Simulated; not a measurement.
# Pb2Ti2O6, r2SCAN +U: a self-consistent calculation at fixed positions

Program: an electronic-structure code (development build), plane waves with its own PAW datasets. The cell matches entry 2107523 of the Crystallography Open Database, at 1.026 times its volume per atom.

## Input

Lengths are in Å, energies in eV and positions fractional. Keys for the starting density, mixing and convergence are left out.

```yaml
crystal:
  lattice:
    - [3.94587904, 3.94587904, 0.0]
    - [3.94587904, -3.94587904, 0.0]
    - [0.0, 0.0, 4.16033667]
  atoms:
    - { symbol: Pb, position: [0.0, 0.0, 0.0] }
    - { symbol: Pb, position: [0.5, 0.5, 0.0] }
    - { symbol: Ti, position: [0.0, 0.5, 0.5347] }
    - { symbol: Ti, position: [0.5, 0.0, 0.5347] }
    - { symbol: O, position: [0.0, 0.5, 0.102] }
    - { symbol: O, position: [0.5, 0.0, 0.102] }
    - { symbol: O, position: [0.25, 0.25, 0.605] }
    - { symbol: O, position: [0.75, 0.75, 0.605] }
    - { symbol: O, position: [0.25, 0.75, 0.605] }
    - { symbol: O, position: [0.75, 0.25, 0.605] }
kpoints:
  mp_grid: { grid: [3, 3, 4], shift: [0.5, 0.5, 0.0] }
magnetization:
  spin_polarized: true
scf:
  occupations: { method: fermi_dirac }
hamiltonian:
  pseudopotentials: { kind: paw }
  xc: r2scan
  hubbard:
    projectors: all-electron-ortho-atomic
    sites: [{ species: Ti, l: d, u_eff: 5.8 }]
basis:
  ecutwfc: 500
```

## Result

- Free energy: -32262.2059 eV per cell, -3226.2206 eV per atom (its zero depends on the PAW datasets)
- Energy extrapolated to zero smearing: -32262.2059 eV per cell
- Valence electrons: 88
- k-points at the start of the run: 9
- Spin: collinear, with every site's spin moment under 0.01 μB

Electrons near each atom are the smooth valence density's integral over a sphere (radii in Å: Pb 1.40, Ti 1.40, O 0.95). The spheres may overlap, only waves up to 11 Å⁻¹ are summed, and the values aren't ionic charges.

| Atom | Electrons |
|---|---|
| Pb 1 | 11.79 |
| Pb 2 | 11.79 |
| Ti 3 | 11.66 |
| Ti 4 | 11.66 |
| O 5 | 5.74 |
| O 6 | 5.74 |
| O 7 | 5.76 |
| O 8 | 5.76 |
| O 9 | 5.76 |
| O 10 | 5.76 |

Long-wave Fourier components of the smooth valence density, as its integral over the cell times exp(-iG·r), in electrons:

| h k l | d, Å | Re | Im |
|---|---|---|---|
| 0 0 1 | 4.160 | -5.80 | 10.2 |
| 1 -1 0 | 3.946 | -8.47 | 0.00 |
| 1 1 0 | 3.946 | -8.47 | 0.00 |
| 1 1 1 | 2.863 | 20.4 | 2.33 |
| 1 1 -1 | 2.863 | 20.4 | -2.33 |
| 1 -1 1 | 2.863 | 20.4 | 2.33 |
| 1 -1 -1 | 2.863 | 20.4 | -2.33 |
| 0 2 0 | 2.790 | 18.4 | 0.00 |
| 2 0 0 | 2.790 | 18.4 | 0.00 |
| 0 2 1 | 2.317 | 17.5 | -11.1 |
| 0 2 -1 | 2.317 | 17.5 | 11.1 |
| 2 0 1 | 2.317 | 17.5 | -11.1 |
| 2 0 -1 | 2.317 | 17.5 | 11.1 |
| 0 0 2 | 2.080 | 23.2 | -23.0 |

This state isn't known to be the ground state.
